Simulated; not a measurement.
# S4Br4Sb4, a composed functional: a self-consistent calculation at fixed positions

Program: an electronic-structure code (development build), plane waves with its own PAW datasets. The cell is a known structure type with other elements put in, at an estimated volume, with no exact symmetry. It was generated, and needn't be a real material.

## Input

Lengths are in Å, energies in eV and positions fractional. Keys for the starting density, mixing and convergence are left out.

```yaml
crystal:
  lattice:
    - [8.26850043, 0.0004024, -0.00046614]
    - [0.0004761, 9.77293053, -0.00194425]
    - [-0.00022411, -0.00079184, 3.98168536]
  atoms:
    - { symbol: S, position: [0.832686, 0.101602, 0.282497] }
    - { symbol: S, position: [0.18145, 0.938672, 0.754777] }
    - { symbol: S, position: [0.331173, 0.412249, 0.235808] }
    - { symbol: S, position: [0.685076, 0.594048, 0.726006] }
    - { symbol: Br, position: [0.501344, 0.839215, 0.211047] }
    - { symbol: Br, position: [0.484066, 0.176186, 0.722839] }
    - { symbol: Br, position: [0.02571, 0.643826, 0.288597] }
    - { symbol: Br, position: [0.992782, 0.346003, 0.731173] }
    - { symbol: Sb, position: [0.106626, 0.134278, 0.290488] }
    - { symbol: Sb, position: [0.861623, 0.843414, 0.778479] }
    - { symbol: Sb, position: [0.632592, 0.325699, 0.279454] }
    - { symbol: Sb, position: [0.383722, 0.666175, 0.768024] }
kpoints:
  mp_grid: { grid: [2, 2, 5], shift: [0.5, 0.5, 0.0] }
magnetization:
  spin_polarized: false
scf:
  occupations: { method: fermi_dirac }
  lower_state_search: "off"
hamiltonian:
  pseudopotentials: { kind: paw }
  xc:
    exchange: { pbe: { weight: 1.0, kappa: 0.532, mu: 0.1241 } }
    correlation: pbe
basis:
  ecutwfc: 420
```

## Result

- Free energy: -40022.8529 eV per cell, -3335.2377 eV per atom (its zero depends on the PAW datasets)
- Energy extrapolated to zero smearing: -40022.8383 eV per cell
- Valence electrons: 112
- k-points at the start of the run: 10
- Spin: not polarised

Electrons near each atom are the smooth valence density's integral over a sphere (radii in Å: S 1.32, Br 1.40, Sb 1.40). The spheres may overlap, only waves up to 11 Å⁻¹ are summed, and the values aren't ionic charges.

| Atom | Electrons |
|---|---|
| S 1 | 5.31 |
| S 2 | 5.11 |
| S 3 | 5.05 |
| S 4 | 5.11 |
| Br 5 | 6.04 |
| Br 6 | 6.04 |
| Br 7 | 5.90 |
| Br 8 | 5.97 |
| Sb 9 | 12.97 |
| Sb 10 | 12.65 |
| Sb 11 | 12.81 |
| Sb 12 | 12.79 |

Long-wave Fourier components of the smooth valence density, as its integral over the cell times exp(-iG·r), in electrons:

| h k l | d, Å | Re | Im |
|---|---|---|---|
| 0 1 0 | 9.773 | 2.43 | -0.76 |
| 1 0 0 | 8.268 | 0.33 | 1.63 |
| 1 1 0 | 6.313 | 16.9 | -2.37 |
| 1 -1 0 | 6.312 | 13.9 | 1.28 |
| 0 2 0 | 4.886 | -18.4 | -2.49 |
| 1 2 0 | 4.207 | -9.50 | -7.38 |
| 1 -2 0 | 4.207 | 22.9 | -2.38 |
| 2 0 0 | 4.134 | 8.61 | 0.78 |
| 0 0 1 | 3.982 | -3.61 | 0.45 |
| 2 1 0 | 3.808 | -26.1 | -3.08 |
| 2 -1 0 | 3.807 | 25.6 | 0.83 |
| 0 1 -1 | 3.688 | 27.8 | 8.13 |
| 0 1 1 | 3.687 | -27.1 | 6.00 |
| 1 0 -1 | 3.588 | -2.26 | 1.46 |

This state isn't known to be the ground state.
